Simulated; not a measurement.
# Lu2GeAu, PBE: a self-consistent calculation at fixed positions

Program: an electronic-structure code (development build), plane waves with its own PAW datasets. The cell is a known structure type with other elements put in, then strained and with its atoms displaced. It was generated, and needn't be a real material.

## Input

Lengths are in Å, energies in eV and positions fractional. Keys for the starting density, mixing and convergence are left out.

```yaml
crystal:
  lattice:
    - [0.000131, 3.465213, 3.575109]
    - [3.534031, 0.028726, 3.546514]
    - [3.490775, 3.393363, 0.071982]
  atoms:
    - { symbol: Lu, position: [0.216709, 0.26827, 0.232613] }
    - { symbol: Lu, position: [0.505717, 0.555816, 0.440617] }
    - { symbol: Ge, position: [0.885973, 0.028561, 0.006684] }
    - { symbol: Au, position: [0.813357, 0.797391, 0.686741] }
kpoints:
  mp_grid: { grid: [5, 5, 5], shift: [0.5, 0.0, 0.0] }
magnetization:
  spin_polarized: false
scf:
  occupations: { method: fermi_dirac }
  lower_state_search: "off"
hamiltonian:
  pseudopotentials: { kind: paw }
  xc: pbe
basis:
  ecutwfc: 420
```

## Result

- Free energy: -46909.2812 eV per cell, -11727.3203 eV per atom (its zero depends on the PAW datasets)
- Energy extrapolated to zero smearing: -46909.2329 eV per cell
- Valence electrons: 83
- k-points at the start of the run: 63
- Spin: not polarised

Electrons near each atom are the smooth valence density's integral over a sphere (radii in Å: Lu 1.40, Ge 1.40, Au 1.40). The spheres may overlap, only waves up to 11 Å⁻¹ are summed, and the values aren't ionic charges.

| Atom | Electrons |
|---|---|
| Lu 1 | 23.09 |
| Lu 2 | 23.05 |
| Ge 3 | 13.00 |
| Au 4 | 17.94 |

Long-wave Fourier components of the smooth valence density, as its integral over the cell times exp(-iG·r), in electrons:

| h k l | d, Å | Re | Im |
|---|---|---|---|
| 1 0 0 | 4.061 | -1.70 | 1.95 |
| 1 1 1 | 4.060 | -18.2 | 11.3 |
| 0 1 0 | 4.015 | -5.61 | -1.13 |
| 0 0 1 | 3.950 | -10.5 | -14.1 |
| 1 1 0 | 3.523 | -2.46 | 5.06 |
| 0 1 1 | 3.512 | -2.91 | -3.13 |
| 1 0 1 | 3.414 | -5.00 | 6.85 |
| 1 2 1 | 2.503 | 45.6 | -6.85 |
| 2 1 1 | 2.488 | 39.3 | 7.13 |
| 1 0 -1 | 2.472 | 41.6 | -5.45 |
| 1 -1 0 | 2.463 | 43.1 | 15.1 |
| 1 1 2 | 2.432 | 45.2 | 14.5 |
| 0 1 -1 | 2.417 | 41.0 | -20.2 |
| 2 2 1 | 2.140 | 2.03 | 3.13 |

This state isn't known to be the ground state.
